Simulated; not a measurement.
# TiTe, PBE: a self-consistent calculation at fixed positions

Program: an electronic-structure code (development build), plane waves with its own PAW datasets. The cell is a known structure type with other elements put in, at an estimated volume. It was generated, and needn't be a real material.

## Input

Lengths are in Å, energies in eV and positions fractional. Keys for the starting density, mixing and convergence are left out.

```yaml
crystal:
  lattice:
    - [0.0, 3.1818299, 3.1818299]
    - [3.1818299, 0.0, 3.1818299]
    - [3.1818299, 3.1818299, 0.0]
  atoms:
    - { symbol: Ti, position: [0.0, 0.0, 0.0], spin: 2.0 }
    - { symbol: Te, position: [0.25, 0.25, 0.25] }
kpoints:
  mp_grid: { grid: [5, 5, 5], shift: [0.0, 0.0, 0.0] }
magnetization:
  spin_polarized: true
scf:
  occupations: { method: fermi_dirac }
hamiltonian:
  pseudopotentials: { kind: paw }
  xc: pbe
basis:
  ecutwfc: 420
```

## Result

- Free energy: -9479.9940 eV per cell, -4739.9970 eV per atom (its zero depends on the PAW datasets)
- Energy extrapolated to zero smearing: -9479.9418 eV per cell
- Valence electrons: 28
- k-points at the start of the run: 10
- Spin: collinear
- Total spin moment of the cell: about 2.0 μB

Electrons near each atom are the smooth valence density's integral over a sphere (radii in Å: Ti 1.40, Te 1.40). The spheres may overlap, only waves up to 11 Å⁻¹ are summed, and the values aren't ionic charges. The spin moments are the program's own, from other spheres that don't overlap.

| Atom | Electrons | Spin moment, μB |
|---|---|---|
| Ti 1 | 10.74 | 1.51 |
| Te 2 | 14.28 | -0.06 |

Long-wave Fourier components of the smooth valence density, as its integral over the cell times exp(-iG·r), in electrons:

| h k l | d, Å | Re | Im |
|---|---|---|---|
| 0 0 1 | 3.674 | 8.35 | -11.0 |
| 0 1 0 | 3.674 | 8.35 | -11.0 |
| 1 0 0 | 3.674 | 8.35 | -11.0 |
| 1 1 1 | 3.674 | 8.35 | 11.0 |
| 0 1 1 | 3.182 | -2.24 | 0.00 |
| 1 0 1 | 3.182 | -2.24 | 0.00 |
| 1 1 0 | 3.182 | -2.24 | 0.00 |
| 0 1 -1 | 2.250 | 12.6 | 0.00 |
| 1 0 -1 | 2.250 | 12.6 | 0.00 |
| 1 1 2 | 2.250 | 12.6 | 0.00 |
| 1 -1 0 | 2.250 | 12.6 | 0.00 |
| 1 2 1 | 2.250 | 12.6 | 0.00 |
| 2 1 1 | 2.250 | 12.6 | 0.00 |
| 0 1 2 | 1.919 | 4.64 | 5.56 |

This state isn't known to be the ground state.
